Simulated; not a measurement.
# Ru4Ho2Si4, PBE: a self-consistent calculation at fixed positions

Program: an electronic-structure code (development build), plane waves with its own PAW datasets. The cell is strained, with displaced atoms. It was generated, and needn't be a real material.

## Input

Lengths are in Å, energies in eV and positions fractional. Keys for the starting density, mixing and convergence are left out.

```yaml
crystal:
  lattice:
    - [-2.04861, 6.310403, 4.886413]
    - [4.237367, 0.030443, 0.021179]
    - [2.109496, 2.105172, -4.862217]
  atoms:
    - { symbol: Ru, position: [0.392479, 0.246479, 0.8639] }
    - { symbol: Ru, position: [0.885966, 0.241461, 0.407897] }
    - { symbol: Ru, position: [0.127245, 0.745407, 0.641774] }
    - { symbol: Ru, position: [0.635948, 0.787891, 0.140784] }
    - { symbol: Ho, position: [0.989637, 0.994221, 0.9622] }
    - { symbol: Ho, position: [0.506577, 0.995206, 0.490124] }
    - { symbol: Si, position: [0.177939, 0.438307, 0.417424] }
    - { symbol: Si, position: [0.706616, 0.402843, 0.893068] }
    - { symbol: Si, position: [0.317146, 0.651173, 0.069019] }
    - { symbol: Si, position: [0.837281, 0.629585, 0.584526] }
kpoints:
  mp_grid: { grid: [3, 5, 4], shift: [0.0, 0.5, 0.0] }
magnetization:
  spin_polarized: false
scf:
  occupations: { method: fermi_dirac }
  lower_state_search: "off"
hamiltonian:
  pseudopotentials: { kind: paw }
  xc: pbe
basis:
  ecutwfc: 420
```

## Result

- Free energy: -48697.7881 eV per cell, -4869.7788 eV per atom (its zero depends on the PAW datasets)
- Energy extrapolated to zero smearing: -48697.0186 eV per cell
- Valence electrons: 122
- k-points at the start of the run: 31
- Spin: not polarised

Electrons near each atom are the smooth valence density's integral over a sphere (radii in Å: Ru 1.40, Ho 1.40, Si 1.40). The spheres may overlap, only waves up to 11 Å⁻¹ are summed, and the values aren't ionic charges.

| Atom | Electrons |
|---|---|
| Ru 1 | 15.18 |
| Ru 2 | 15.35 |
| Ru 3 | 15.42 |
| Ru 4 | 15.15 |
| Ho 5 | 18.98 |
| Ho 6 | 18.91 |
| Si 7 | 3.80 |
| Si 8 | 3.70 |
| Si 9 | 3.76 |
| Si 10 | 4.25 |

Long-wave Fourier components of the smooth valence density, as its integral over the cell times exp(-iG·r), in electrons:

| h k l | d, Å | Re | Im |
|---|---|---|---|
| 1 0 0 | 7.743 | 1.13 | 3.10 |
| 0 0 1 | 5.133 | -2.93 | 6.50 |
| 1 0 -1 | 4.879 | -16.7 | -6.06 |
| 0 1 0 | 3.901 | 29.1 | 1.89 |
| 1 -1 -1 | 3.872 | 20.4 | -5.84 |
| 2 0 0 | 3.871 | 28.7 | 1.13 |
| 1 0 1 | 3.856 | 24.2 | 5.29 |
| 0 1 1 | 3.728 | 3.87 | 1.86 |
| 1 -1 0 | 3.699 | -3.02 | 2.98 |
| 2 0 -1 | 3.548 | 1.43 | -2.85 |
| 1 1 0 | 3.302 | -1.51 | 4.89 |
| 2 -1 -1 | 3.248 | 3.56 | 0.93 |
| 1 1 1 | 3.007 | -7.05 | 11.4 |
| 2 -1 0 | 2.964 | -6.96 | 3.77 |

This state isn't known to be the ground state.
